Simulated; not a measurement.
# Cs2PbNaF6, PBE0: a self-consistent calculation at fixed positions

Program: an electronic-structure code (development build), plane waves with its own PAW datasets. The cell is a known structure type with other elements put in, then strained and with its atoms displaced. It was generated, and needn't be a real material.

## Input

Lengths are in Å, energies in eV and positions fractional. Keys for the starting density, mixing and convergence are left out.

```yaml
crystal:
  lattice:
    - [-0.00567, 4.343714, 4.615953]
    - [4.359023, 0.103105, 4.507178]
    - [4.486356, 4.362272, -0.024228]
  atoms:
    - { symbol: Cs, position: [0.215836, 0.245938, 0.264471] }
    - { symbol: Cs, position: [0.744253, 0.744365, 0.719361] }
    - { symbol: Pb, position: [0.972444, 0.994526, 0.015193] }
    - { symbol: Na, position: [0.484136, 0.538002, 0.48399] }
    - { symbol: F, position: [0.772675, 0.230702, 0.235166] }
    - { symbol: F, position: [0.193816, 0.781646, 0.234819] }
    - { symbol: F, position: [0.209951, 0.78508, 0.769877] }
    - { symbol: F, position: [0.76223, 0.237575, 0.759611] }
    - { symbol: F, position: [0.236881, 0.230906, 0.761452] }
    - { symbol: F, position: [0.792999, 0.773312, 0.211302] }
kpoints:
  mp_grid: { grid: [2, 3, 2], shift: [0, 0, 0] }
magnetization:
  spin_polarized: false
scf:
  occupations: { method: fermi_dirac }
hamiltonian:
  pseudopotentials: { kind: paw }
  xc: pbe0
basis:
  ecutwfc: 420
```

## Result

The hybrid ran on the mesh above. Its free energy and density were then corrected to a 4×4×4 mesh, by adding the change that a PBE run showed between the two meshes.

- Free energy: -29596.8259 eV per cell, -2959.6826 eV per atom (its zero depends on the PAW datasets)
- Valence electrons: 83
- k-points at the start of the run: 8
- Spin: not polarised

Electrons near each atom are the smooth valence density's integral over a sphere (radii in Å: Cs 1.40, Pb 1.40, Na 1.40, F 0.96). The spheres may overlap, only waves up to 11 Å⁻¹ are summed, and the values aren't ionic charges.

| Atom | Electrons |
|---|---|
| Cs 1 | 6.72 |
| Cs 2 | 6.72 |
| Pb 3 | 13.03 |
| Na 4 | 8.27 |
| F 5 | 6.78 |
| F 6 | 6.84 |
| F 7 | 6.79 |
| F 8 | 6.78 |
| F 9 | 6.72 |
| F 10 | 6.89 |

Long-wave Fourier components of the smooth valence density, as its integral over the cell times exp(-iG·r), in electrons:

| h k l | d, Å | Re | Im |
|---|---|---|---|
| 0 0 1 | 5.179 | 5.76 | -1.55 |
| 1 1 1 | 5.146 | 8.63 | 1.67 |
| 1 0 0 | 5.146 | 11.5 | 1.43 |
| 0 1 0 | 4.984 | 8.74 | 1.76 |
| 1 1 0 | 4.572 | 20.3 | 1.70 |
| 0 1 1 | 4.423 | 20.3 | -1.31 |
| 1 0 1 | 4.300 | 20.5 | -1.01 |
| 1 0 -1 | 3.227 | 10.9 | 5.13 |
| 2 1 1 | 3.163 | 10.8 | 4.05 |
| 1 2 1 | 3.132 | 10.0 | 2.21 |
| 1 1 2 | 3.127 | 9.93 | 1.97 |
| 0 1 -1 | 3.102 | 9.84 | 0.11 |
| 1 -1 0 | 3.040 | 10.4 | -0.18 |
| 2 1 0 | 2.763 | -0.39 | 4.34 |

This state isn't known to be the ground state.
